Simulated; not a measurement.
# C3SNAlH10, a composed functional: a self-consistent calculation at fixed positions

Program: an electronic-structure code (development build), plane waves with its own PAW datasets. The system is an isolated atom, molecule or cluster in a periodic box.

## Input

Lengths are in Å, energies in eV and positions fractional. Keys for the starting density, mixing and convergence are left out.

```yaml
crystal:
  lattice:
    - [14.443081, 0.0, 0.0]
    - [0.0, 14.894744, 0.0]
    - [0.0, 0.0, 12.675697]
  atoms:
    - { symbol: C, position: [0.550372593, 0.353719996, 0.570285865] }
    - { symbol: C, position: [0.641815318, 0.411664051, 0.562116027] }
    - { symbol: C, position: [0.466015054, 0.413817705, 0.583054416] }
    - { symbol: S, position: [0.447758079, 0.481998765, 0.46439428] }
    - { symbol: "N", position: [0.428715359, 0.582378676, 0.52776129] }
    - { symbol: Al, position: [0.397236382, 0.663509209, 0.420607032] }
    - { symbol: H, position: [0.557435439, 0.298386801, 0.622195313] }
    - { symbol: H, position: [0.547053523, 0.317131389, 0.487336759] }
    - { symbol: H, position: [0.636904095, 0.458254308, 0.626827824] }
    - { symbol: H, position: [0.692282076, 0.364121823, 0.577438389] }
    - { symbol: H, position: [0.647061901, 0.442054606, 0.49278698] }
    - { symbol: H, position: [0.406272514, 0.377946699, 0.606903866] }
    - { symbol: H, position: [0.48798181, 0.454644676, 0.649376671] }
    - { symbol: H, position: [0.363472111, 0.574217736, 0.568743075] }
    - { symbol: H, position: [0.307717924, 0.701098762, 0.399906825] }
    - { symbol: H, position: [0.481293934, 0.701613199, 0.350623329] }
kpoints:
  mp_grid: { grid: [1, 1, 1], shift: [0.0, 0.0, 0.0] }
magnetization:
  spin_polarized: false
scf:
  occupations: { method: fermi_dirac }
  lower_state_search: "off"
hamiltonian:
  pseudopotentials: { kind: paw }
  xc: { exchange: r2scan, correlation: pbesol }
basis:
  ecutwfc: 500
```

## Result

- Free energy: -2755.9125 eV per cell, -172.2445 eV per atom (its zero depends on the PAW datasets)
- Energy extrapolated to zero smearing: -2755.9125 eV per cell
- Valence electrons: 36
- k-points at the start of the run: 1
- Spin: not polarised

Electrons near each atom are the smooth valence density's integral over a sphere (radii in Å: C 1.06, S 1.32, N 1.02, Al 1.40, H 0.66). The spheres may overlap, only waves up to 11 Å⁻¹ are summed, and the values aren't ionic charges.

| Atom | Electrons |
|---|---|
| C 1 | 4.56 |
| C 2 | 4.78 |
| C 3 | 4.59 |
| S 4 | 5.83 |
| N 5 | 5.21 |
| Al 6 | 2.64 |
| H 7 | 0.93 |
| H 8 | 0.80 |
| H 9 | 0.91 |
| H 10 | 0.96 |
| H 11 | 1.02 |
| H 12 | 0.93 |
| H 13 | 0.90 |
| H 14 | 0.87 |
| H 15 | 0.77 |
| H 16 | 0.69 |

Long-wave Fourier components of the smooth valence density, as its integral over the cell times exp(-iG·r), in electrons:

| h k l | d, Å | Re | Im |
|---|---|---|---|
| 0 1 0 | 14.895 | -26.9 | -4.80 |
| 1 0 0 | 14.443 | -29.3 | -1.45 |
| 0 0 1 | 12.676 | -31.1 | 5.35 |
| 1 1 0 | 10.369 | 28.9 | 5.29 |
| 1 -1 0 | 10.369 | 15.3 | -3.38 |
| 0 1 1 | 9.653 | 29.9 | -0.56 |
| 0 1 -1 | 9.653 | 17.2 | 9.22 |
| 1 0 1 | 9.527 | 22.2 | -3.25 |
| 1 0 -1 | 9.527 | 28.4 | 5.79 |
| 1 1 1 | 8.026 | -28.4 | -0.54 |
| 1 1 -1 | 8.026 | -22.0 | -9.10 |
| 1 -1 1 | 8.026 | -6.73 | 6.50 |
| 1 -1 -1 | 8.026 | -20.2 | -0.69 |
| 0 2 0 | 7.447 | 8.63 | 8.05 |

This state isn't known to be the ground state.
